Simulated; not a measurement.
# Na2Be2Sr2, r2SCAN: a self-consistent calculation at fixed positions

Program: an electronic-structure code (development build), plane waves with its own PAW datasets. The cell is a known structure type with other elements put in, at an estimated volume. It was generated, and needn't be a real material.

## Input

Lengths are in Å, energies in eV and positions fractional. Keys for the starting density, mixing and convergence are left out.

```yaml
crystal:
  lattice:
    - [4.125501, 0.0, 0.0]
    - [-2.06275, 3.572791, 0.0]
    - [0.0, 0.0, 9.663607]
  atoms:
    - { symbol: Na, position: [0.0, 0.0, 0.0] }
    - { symbol: Na, position: [0.0, 0.0, 0.5] }
    - { symbol: Be, position: [0.3333, 0.6667, 0.75] }
    - { symbol: Be, position: [0.6666, 0.3333, 0.25] }
    - { symbol: Sr, position: [0.3333, 0.6667, 0.25] }
    - { symbol: Sr, position: [0.6666, 0.3333, 0.75] }
kpoints:
  mp_grid: { grid: [5, 5, 2], shift: [0.0, 0.0, 0.0] }
magnetization:
  spin_polarized: false
scf:
  occupations: { method: fermi_dirac }
  lower_state_search: "off"
hamiltonian:
  pseudopotentials: { kind: paw }
  xc: r2scan
basis:
  ecutwfc: 500
```

## Result

- Free energy: -10265.8667 eV per cell, -1710.9778 eV per atom (its zero depends on the PAW datasets)
- Energy extrapolated to zero smearing: -10265.7671 eV per cell
- Valence electrons: 42
- k-points at the start of the run: 18
- Spin: not polarised

Electrons near each atom are the smooth valence density's integral over a sphere (radii in Å: Na 1.40, Be 1.31, Sr 1.40). The spheres may overlap, only waves up to 11 Å⁻¹ are summed, and the values aren't ionic charges.

| Atom | Electrons |
|---|---|
| Na 1 | 8.30 |
| Na 2 | 8.30 |
| Be 3 | 1.86 |
| Be 4 | 1.86 |
| Sr 5 | 8.33 |
| Sr 6 | 8.33 |

Long-wave Fourier components of the smooth valence density, as its integral over the cell times exp(-iG·r), in electrons:

| h k l | d, Å | Re | Im |
|---|---|---|---|
| 0 0 2 | 4.832 | -1.27 | 0.00 |
| 0 1 0 | 3.573 | 7.80 | 0.00 |
| 1 -1 0 | 3.573 | 7.80 | 0.00 |
| 1 0 0 | 3.573 | 7.80 | 0.00 |
| 0 1 1 | 3.351 | 7.52 | 0.00 |
| 0 1 -1 | 3.351 | -7.52 | 0.00 |
| 1 -1 1 | 3.351 | 7.52 | 0.00 |
| 1 -1 -1 | 3.351 | -7.52 | 0.00 |
| 1 0 1 | 3.351 | -7.52 | 0.00 |
| 1 0 -1 | 3.351 | 7.52 | 0.00 |
| 0 1 2 | 2.873 | 17.8 | 0.00 |
| 0 1 -2 | 2.873 | 17.8 | 0.00 |
| 1 0 2 | 2.873 | 17.8 | 0.00 |
| 1 0 -2 | 2.873 | 17.8 | 0.00 |

This state isn't known to be the ground state.
